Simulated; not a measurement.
# RhCe2Ge8, PBE: a self-consistent calculation at fixed positions

Program: an electronic-structure code (development build), plane waves with its own PAW datasets. The cell is a known structure type with other elements put in, then strained and with its atoms displaced. It was generated, and needn't be a real material.

## Input

Lengths are in Å, energies in eV and positions fractional. Keys for the starting density, mixing and convergence are left out.

```yaml
crystal:
  lattice:
    - [4.286008, -0.002497, 0.007464]
    - [-0.002497, 4.278248, 0.003022]
    - [0.019587, 0.007931, 11.189093]
  atoms:
    - { symbol: Rh, position: [0.97885, 0.943403, 0.006778] }
    - { symbol: Ce, position: [0.959227, 0.974466, 0.30486] }
    - { symbol: Ce, position: [0.997642, 0.019909, 0.686692] }
    - { symbol: Ge, position: [0.455387, 0.00041, 0.523426] }
    - { symbol: Ge, position: [0.06861, 0.540252, 0.482807] }
    - { symbol: Ge, position: [0.496733, 0.9947, 0.134835] }
    - { symbol: Ge, position: [0.005112, 0.5196, 0.126995] }
    - { symbol: Ge, position: [0.463079, 0.950713, 0.887898] }
    - { symbol: Ge, position: [0.069181, 0.609393, 0.853457] }
    - { symbol: Ge, position: [0.461486, 0.581193, 0.299232] }
    - { symbol: Ge, position: [0.476522, 0.49805, 0.656372] }
kpoints:
  mp_grid: { grid: [4, 4, 2], shift: [0.5, 0.5, 0.0] }
magnetization:
  spin_polarized: false
scf:
  occupations: { method: cold, width: 0.0135 }
  lower_state_search: "off"
hamiltonian:
  pseudopotentials: { kind: paw }
  xc: pbe
basis:
  ecutwfc: 420
```

## Result

- Free energy: -53914.6603 eV per cell, -4901.3328 eV per atom (its zero depends on the PAW datasets)
- Energy extrapolated to zero smearing: -53914.6601 eV per cell
- Valence electrons: 153
- k-points at the start of the run: 16
- Spin: not polarised

Electrons near each atom are the smooth valence density's integral over a sphere (radii in Å: Rh 1.40, Ce 1.40, Ge 1.40). The spheres may overlap, only waves up to 11 Å⁻¹ are summed, and the values aren't ionic charges.

| Atom | Electrons |
|---|---|
| Rh 1 | 16.72 |
| Ce 2 | 9.65 |
| Ce 3 | 9.66 |
| Ge 4 | 13.17 |
| Ge 5 | 13.06 |
| Ge 6 | 13.12 |
| Ge 7 | 13.17 |
| Ge 8 | 13.17 |
| Ge 9 | 13.38 |
| Ge 10 | 13.16 |
| Ge 11 | 13.07 |

Long-wave Fourier components of the smooth valence density, as its integral over the cell times exp(-iG·r), in electrons:

| h k l | d, Å | Re | Im |
|---|---|---|---|
| 0 0 1 | 11.189 | 6.74 | -2.30 |
| 0 0 2 | 5.595 | 7.48 | -7.58 |
| 1 0 0 | 4.286 | 3.97 | -16.6 |
| 0 1 0 | 4.278 | 8.10 | 25.7 |
| 1 0 1 | 4.007 | 21.6 | 4.69 |
| 0 1 1 | 3.998 | 19.7 | 9.91 |
| 1 0 -1 | 3.998 | 10.8 | 5.89 |
| 0 1 -1 | 3.994 | 17.5 | 6.44 |
| 0 0 3 | 3.730 | -9.51 | 8.90 |
| 1 0 2 | 3.408 | 17.7 | 2.86 |
| 0 1 2 | 3.401 | 4.92 | 0.68 |
| 1 0 -2 | 3.397 | 6.91 | -9.03 |
| 0 1 -2 | 3.396 | 29.3 | 1.23 |
| 1 -1 0 | 3.030 | -20.9 | 2.97 |

This state isn't known to be the ground state.
